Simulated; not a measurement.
# O8Mg2Na4Si2, LDA: a self-consistent calculation at fixed positions

Program: an electronic-structure code (development build), plane waves with its own PAW datasets. The cell matches entry 2106243 of the Crystallography Open Database, at 1.010 times its volume per atom.

## Input

Lengths are in Å, energies in eV and positions fractional. Keys for the starting density, mixing and convergence are left out.

```yaml
crystal:
  lattice:
    - [7.037917, 0.0, 0.0]
    - [0.0, 5.501915, 0.0]
    - [0.002759, 0.0, 5.277183]
  atoms:
    - { symbol: O, position: [0.71678, 0.60026, 0.43548] }
    - { symbol: O, position: [0.21678, 0.39974, 0.93548] }
    - { symbol: O, position: [0.27791, 0.71452, 0.31204] }
    - { symbol: O, position: [0.77791, 0.28548, 0.81204] }
    - { symbol: Mg, position: [0.0, 0.18612, 0.0] }
    - { symbol: Mg, position: [0.5, 0.81388, 0.5] }
    - { symbol: O, position: [0.93827, 0.21182, 0.36245] }
    - { symbol: O, position: [0.43827, 0.78818, 0.86245] }
    - { symbol: O, position: [0.55832, 0.15553, 0.42645] }
    - { symbol: O, position: [0.05832, 0.84447, 0.92645] }
    - { symbol: Na, position: [0.49469, 0.18565, 0.98922] }
    - { symbol: Na, position: [0.99469, 0.81435, 0.48922] }
    - { symbol: Na, position: [0.7499, 0.6718, 0.98468] }
    - { symbol: Na, position: [0.2499, 0.3282, 0.48468] }
    - { symbol: Si, position: [0.24768, 0.68748, 0.00561] }
    - { symbol: Si, position: [0.74768, 0.31252, 0.50561] }
kpoints:
  mp_grid: { grid: [3, 3, 4], shift: [0.0, 0.5, 0.5] }
magnetization:
  spin_polarized: false
scf:
  occupations: { method: fermi_dirac }
  lower_state_search: "off"
hamiltonian:
  pseudopotentials: { kind: paw }
  xc: lda
basis:
  ecutwfc: 420
```

## Result

- Free energy: -15349.2685 eV per cell, -959.3293 eV per atom (its zero depends on the PAW datasets)
- Energy extrapolated to zero smearing: -15349.2685 eV per cell
- Valence electrons: 112
- k-points at the start of the run: 12
- Spin: not polarised

Electrons near each atom are the smooth valence density's integral over a sphere (radii in Å: O 0.95, Mg 1.40, Na 1.40, Si 1.40). The spheres may overlap, only waves up to 11 Å⁻¹ are summed, and the values aren't ionic charges.

| Atom | Electrons |
|---|---|
| O 1 | 5.81 |
| O 2 | 5.81 |
| O 3 | 5.83 |
| O 4 | 5.83 |
| Mg 5 | 9.95 |
| Mg 6 | 9.95 |
| O 7 | 5.81 |
| O 8 | 5.81 |
| O 9 | 5.80 |
| O 10 | 5.80 |
| Na 11 | 8.48 |
| Na 12 | 8.48 |
| Na 13 | 8.39 |
| Na 14 | 8.39 |
| Si 15 | 7.15 |
| Si 16 | 7.15 |

Long-wave Fourier components of the smooth valence density, as its integral over the cell times exp(-iG·r), in electrons:

| h k l | d, Å | Re | Im |
|---|---|---|---|
| 0 1 0 | 5.502 | 0.92 | 0.00 |
| 1 1 0 | 4.335 | 1.17 | -5.54 |
| 1 -1 0 | 4.335 | -1.17 | 5.54 |
| 1 0 1 | 4.223 | 4.08 | -2.52 |
| 1 0 -1 | 4.221 | 8.84 | 0.50 |
| 0 1 1 | 3.808 | 0.06 | -7.29 |
| 0 1 -1 | 3.808 | -0.06 | -7.29 |
| 2 0 0 | 3.519 | 8.54 | 0.57 |
| 1 1 1 | 3.350 | 3.01 | -2.61 |
| 1 -1 1 | 3.350 | 3.01 | -2.61 |
| 1 1 -1 | 3.349 | 0.66 | -1.11 |
| 1 -1 -1 | 3.349 | 0.66 | -1.11 |
| 2 1 0 | 2.965 | 31.7 | 0.78 |
| 2 -1 0 | 2.965 | 31.7 | 0.78 |

This state isn't known to be the ground state.
